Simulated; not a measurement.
# Ir2Cr6, PBE +U with spin-orbit coupling: a self-consistent calculation at fixed positions

Program: an electronic-structure code (development build), plane waves with its own PAW datasets. The cell matches entry 1524369 of the Crystallography Open Database, at 1.035 times its volume per atom.

## Input

Lengths are in Å, energies in eV and positions fractional. Keys for the starting density, mixing and convergence are left out.

```yaml
crystal:
  lattice:
    - [4.738765, 0.0, 0.0]
    - [0.0, 4.738765, 0.0]
    - [0.0, 0.0, 4.738765]
  atoms:
    - { symbol: Ir, position: [0.0, 0.0, 0.0], spin: 1, spin_axis: [-0.78195, -0.04338, -0.62183] }
    - { symbol: Ir, position: [0.5, 0.5, 0.5], spin: 1, spin_axis: [-0.78195, -0.04338, -0.62183] }
    - { symbol: Cr, position: [0.25, 0.0, 0.5], spin: 3, spin_axis: [-0.78195, -0.04338, -0.62183] }
    - { symbol: Cr, position: [0.5, 0.75, 0.0], spin: 3, spin_axis: [-0.78195, -0.04338, -0.62183] }
    - { symbol: Cr, position: [0.75, 0.0, 0.5], spin: 3, spin_axis: [-0.78195, -0.04338, -0.62183] }
    - { symbol: Cr, position: [0.5, 0.25, 0.0], spin: 3, spin_axis: [-0.78195, -0.04338, -0.62183] }
    - { symbol: Cr, position: [0.0, 0.5, 0.75], spin: 3, spin_axis: [-0.78195, -0.04338, -0.62183] }
    - { symbol: Cr, position: [0.0, 0.5, 0.25], spin: 3, spin_axis: [-0.78195, -0.04338, -0.62183] }
kpoints:
  mp_grid: { grid: [4, 4, 4], shift: [0.0, 0.0, 0.0] }
magnetization:
  noncollinear: true
  spin_orbit: true
scf:
  occupations: { method: cold, width: 0.0372 }
hamiltonian:
  pseudopotentials: { kind: paw_fr }
  xc: pbe
  hubbard:
    projectors: all-electron-ortho-atomic
    sites: [{ species: Cr, l: d, u_eff: 6.14 }]
basis:
  ecutwfc: 420
```

## Result

- Free energy: -44179.3638 eV per cell, -5522.4205 eV per atom (its zero depends on the PAW datasets)
- Energy extrapolated to zero smearing: -44179.3643 eV per cell
- Valence electrons: 118
- k-points at the start of the run: 64 (the crystal's symmetry wasn't imposed)
- Spin: spinor wavefunctions
- Total spin moment of the cell: about (0.0, 0.0, 0.0) μB

Electrons near each atom are the smooth valence density's integral over a sphere (radii in Å: Ir 1.40, Cr 1.40). The spheres may overlap, only waves up to 11 Å⁻¹ are summed, and the values aren't ionic charges. The spin moments are the program's own, under a smooth weight round each atom that overlaps its neighbours', so an atom can show some of a neighbour's spin and they needn't add up to the total.

| Atom | Electrons | Spin moment (x, y, z), μB |
|---|---|---|
| Ir 1 | 16.35 | 0.00, 0.00, 0.00 |
| Ir 2 | 16.35 | 0.00, 0.00, 0.00 |
| Cr 3 | 13.69 | 3.42, -0.25, -0.50 |
| Cr 4 | 13.69 | -0.16, 2.15, 2.72 |
| Cr 5 | 13.69 | -3.42, 0.24, 0.50 |
| Cr 6 | 13.69 | 0.16, -2.14, -2.72 |
| Cr 7 | 13.69 | -1.29, -2.44, 2.10 |
| Cr 8 | 13.69 | 1.29, 2.44, -2.10 |

Eigenvalues of the Hubbard occupation matrices (spin and orbital together):

- Cr 3 3d: 0.06 0.07 0.07 0.07 0.08 0.92 0.93 0.93 0.96 0.96
- Cr 4 3d: 0.06 0.07 0.07 0.07 0.08 0.92 0.93 0.93 0.95 0.96
- Cr 5 3d: 0.06 0.07 0.07 0.07 0.08 0.92 0.93 0.93 0.96 0.96
- Cr 6 3d: 0.06 0.07 0.07 0.07 0.08 0.92 0.93 0.93 0.95 0.96
- Cr 7 3d: 0.06 0.07 0.07 0.07 0.08 0.92 0.93 0.93 0.95 0.96
- Cr 8 3d: 0.06 0.07 0.07 0.07 0.08 0.92 0.93 0.93 0.95 0.96

Long-wave Fourier components of the smooth valence density, as its integral over the cell times exp(-iG·r), in electrons:

| h k l | d, Å | Re | Im |
|---|---|---|---|
| 0 1 1 | 3.351 | 1.90 | 0.00 |
| 0 1 -1 | 3.351 | 1.90 | 0.00 |
| 1 0 1 | 3.351 | 1.90 | 0.00 |
| 1 0 -1 | 3.351 | 1.91 | 0.00 |
| 1 1 0 | 3.351 | 1.90 | 0.00 |
| 1 -1 0 | 3.351 | 1.90 | 0.00 |
| 0 0 2 | 2.369 | 30.9 | 0.00 |
| 0 2 0 | 2.369 | 30.9 | 0.00 |
| 2 0 0 | 2.369 | 30.9 | 0.00 |
| 0 1 2 | 2.119 | 28.5 | 0.00 |
| 0 1 -2 | 2.119 | 28.5 | 0.00 |
| 0 2 1 | 2.119 | -28.5 | 0.00 |
| 0 2 -1 | 2.119 | -28.5 | 0.00 |
| 1 0 2 | 2.119 | -28.5 | 0.00 |

This state isn't known to be the ground state.
